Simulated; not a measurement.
# Ba3, RPBE: a self-consistent calculation at fixed positions

Program: an electronic-structure code (development build), plane waves with its own PAW datasets. The system is an isolated atom, molecule or cluster in a periodic box.

## Input

Lengths are in Å, energies in eV and positions fractional. Keys for the starting density, mixing and convergence are left out.

```yaml
crystal:
  lattice:
    - [9.314722, 0.0, 0.0]
    - [0.0, 10.083294, 0.0]
    - [0.0, 0.0, 15.243427]
  atoms:
    - { symbol: Ba, position: [0.501766973, 0.501490416, 0.501885165] }
    - { symbol: Ba, position: [0.414230084, 0.382656512, 0.253121437] }
    - { symbol: Ba, position: [0.585769916, 0.617343488, 0.746878563] }
kpoints:
  mp_grid: { grid: [1, 1, 1], shift: [0.0, 0.0, 0.0] }
magnetization:
  spin_polarized: false
scf:
  occupations: { method: fermi_dirac, width: 0.0131 }
  lower_state_search: "off"
hamiltonian:
  pseudopotentials: { kind: paw }
  xc: rpbe
basis:
  ecutwfc: 420
```

## Result

- Free energy: -17873.1896 eV per cell, -5957.7299 eV per atom (its zero depends on the PAW datasets)
- Energy extrapolated to zero smearing: -17873.1723 eV per cell
- Valence electrons: 30
- k-points at the start of the run: 1
- Spin: not polarised

Electrons near each atom are the smooth valence density's integral over a sphere (radii in Å: Ba 1.40). The spheres may overlap, only waves up to 11 Å⁻¹ are summed, and the values aren't ionic charges.

| Atom | Electrons |
|---|---|
| Ba 1 | 7.35 |
| Ba 2 | 7.28 |
| Ba 3 | 7.29 |

Long-wave Fourier components of the smooth valence density, as its integral over the cell times exp(-iG·r), in electrons:

| h k l | d, Å | Re | Im |
|---|---|---|---|
| 0 0 1 | 15.243 | -9.93 | 0.12 |
| 0 1 0 | 10.083 | -21.8 | 0.08 |
| 1 0 0 | 9.315 | -23.3 | 0.10 |
| 0 1 1 | 8.410 | -2.42 | -0.18 |
| 0 1 -1 | 8.410 | 19.9 | 0.02 |
| 1 0 1 | 7.948 | 0.33 | -0.19 |
| 1 0 -1 | 7.948 | 17.0 | 0.01 |
| 0 0 2 | 7.622 | -8.14 | -0.20 |
| 1 1 0 | 6.842 | 12.2 | -0.16 |
| 1 -1 0 | 6.842 | 22.8 | -0.01 |
| 1 1 1 | 6.242 | 6.35 | 0.24 |
| 1 1 -1 | 6.242 | -21.5 | 0.06 |
| 1 -1 1 | 6.242 | -10.7 | 0.11 |
| 1 -1 -1 | 6.242 | -4.96 | -0.08 |

This state isn't known to be the ground state.
